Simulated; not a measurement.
# CH4, a composed functional: a self-consistent calculation at fixed positions

Program: an electronic-structure code (development build), plane waves with its own PAW datasets. The system is an isolated atom, molecule or cluster in a periodic box.

## Input

Lengths are in Å, energies in eV and positions fractional. Keys for the starting density, mixing and convergence are left out.

```yaml
crystal:
  lattice:
    - [8.992108, 0.0, 0.0]
    - [0.0, 8.841447, 0.0]
    - [0.0, 0.0, 9.131084]
  atoms:
    - { symbol: C, position: [0.481859711, 0.462435797, 0.509689729] }
    - { symbol: H, position: [0.592507779, 0.435816902, 0.535556223] }
    - { symbol: H, position: [0.407492221, 0.445622214, 0.598709877] }
    - { symbol: H, position: [0.475907238, 0.585563974, 0.461141749] }
    - { symbol: H, position: [0.4422298, 0.414436026, 0.401290123] }
kpoints:
  mp_grid: { grid: [1, 1, 1], shift: [0, 0, 0] }
magnetization:
  spin_polarized: false
scf:
  occupations: { method: fermi_dirac, width: 0.0732 }
hamiltonian:
  pseudopotentials: { kind: paw }
  xc: { preset: r2scan0, exx: 0.159 }
basis:
  ecutwfc: 500
```

## Result

- Free energy: -316.2433 eV per cell, -63.2487 eV per atom (its zero depends on the PAW datasets)
- Valence electrons: 8
- k-points at the start of the run: 1
- Spin: not polarised

Electrons near each atom are the smooth valence density's integral over a sphere (radii in Å: C 1.06, H 0.66). The spheres may overlap, only waves up to 11 Å⁻¹ are summed, and the values aren't ionic charges.

| Atom | Electrons |
|---|---|
| C 1 | 4.54 |
| H 2 | 0.93 |
| H 3 | 0.91 |
| H 4 | 0.78 |
| H 5 | 0.82 |

Long-wave Fourier components of the smooth valence density, as its integral over the cell times exp(-iG·r), in electrons:

| h k l | d, Å | Re | Im |
|---|---|---|---|
| 0 0 1 | 9.131 | -7.21 | 0.22 |
| 1 0 0 | 8.992 | -7.19 | -0.91 |
| 0 1 0 | 8.841 | -7.05 | -1.56 |
| 1 0 1 | 6.407 | 6.48 | 0.60 |
| 1 0 -1 | 6.407 | 6.50 | 0.87 |
| 0 1 1 | 6.352 | 6.48 | 1.11 |
| 0 1 -1 | 6.352 | 6.24 | 1.61 |
| 1 1 0 | 6.304 | 6.17 | 2.15 |
| 1 -1 0 | 6.304 | 6.50 | -0.57 |
| 1 1 1 | 5.188 | -5.73 | -1.63 |
| 1 1 -1 | 5.188 | -5.52 | -2.02 |
| 1 -1 1 | 5.188 | -5.77 | 0.69 |
| 1 -1 -1 | 5.188 | -5.94 | 0.39 |
| 0 0 2 | 4.566 | 5.27 | -0.37 |

This state isn't known to be the ground state.
